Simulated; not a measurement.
# Rb2Sc2S4, revPBE: a self-consistent calculation at fixed positions

Program: an electronic-structure code (development build), plane waves with its own PAW datasets. The cell is strained, with displaced atoms. It was generated, and needn't be a real material.

## Input

Lengths are in Å, energies in eV and positions fractional. Keys for the starting density, mixing and convergence are left out.

```yaml
crystal:
  lattice:
    - [5.382405, 3.245248, 0.000959]
    - [-1.812369, 3.276831, 0.028724]
    - [-0.018258, -2.129689, 7.28466]
  atoms:
    - { symbol: Rb, position: [0.997998, 0.055892, 0.999014] }
    - { symbol: Rb, position: [0.491022, 0.438275, 0.989659] }
    - { symbol: Sc, position: [0.265223, 0.753357, 0.486995] }
    - { symbol: Sc, position: [0.742541, 0.252035, 0.538245] }
    - { symbol: S, position: [0.133812, 0.35664, 0.715655] }
    - { symbol: S, position: [0.599453, 0.843429, 0.713073] }
    - { symbol: S, position: [0.382599, 0.157927, 0.300577] }
    - { symbol: S, position: [0.860608, 0.661321, 0.34717] }
kpoints:
  mp_grid: { grid: [3, 5, 3], shift: [0.0, 0.5, 0.0] }
magnetization:
  spin_polarized: false
scf:
  occupations: { method: fermi_dirac, width: 0.0162 }
  lower_state_search: "off"
hamiltonian:
  pseudopotentials: { kind: paw }
  xc: revpbe
basis:
  ecutwfc: 420
```

## Result

- Free energy: -14452.1292 eV per cell, -1806.5162 eV per atom (its zero depends on the PAW datasets)
- Energy extrapolated to zero smearing: -14452.1292 eV per cell
- Valence electrons: 64
- k-points at the start of the run: 23
- Spin: not polarised

Electrons near each atom are the smooth valence density's integral over a sphere (radii in Å: Rb 1.40, Sc 1.40, S 1.32). The spheres may overlap, only waves up to 11 Å⁻¹ are summed, and the values aren't ionic charges.

| Atom | Electrons |
|---|---|
| Rb 1 | 7.56 |
| Rb 2 | 7.61 |
| Sc 3 | 9.62 |
| Sc 4 | 9.67 |
| S 5 | 5.45 |
| S 6 | 5.56 |
| S 7 | 5.49 |
| S 8 | 5.45 |

Long-wave Fourier components of the smooth valence density, as its integral over the cell times exp(-iG·r), in electrons:

| h k l | d, Å | Re | Im |
|---|---|---|---|
| 0 0 1 | 7.298 | -11.0 | 3.04 |
| 1 0 0 | 6.217 | -2.51 | -0.63 |
| 1 0 -1 | 5.104 | 2.75 | -0.87 |
| 1 0 1 | 4.432 | -1.15 | -1.18 |
| 0 0 2 | 3.649 | 13.2 | 0.95 |
| 0 1 0 | 3.638 | -0.04 | -3.54 |
| 0 1 -1 | 3.611 | -1.42 | -3.93 |
| 1 0 -2 | 3.363 | -2.49 | 0.25 |
| 1 1 -1 | 3.227 | -2.67 | -0.03 |
| 1 1 0 | 3.144 | 9.78 | -0.19 |
| 1 -1 0 | 3.136 | -2.62 | 0.41 |
| 2 0 0 | 3.108 | -3.68 | 1.32 |
| 1 -1 1 | 3.028 | 9.81 | -0.12 |
| 2 0 -1 | 3.019 | 10.6 | -1.30 |

This state isn't known to be the ground state.
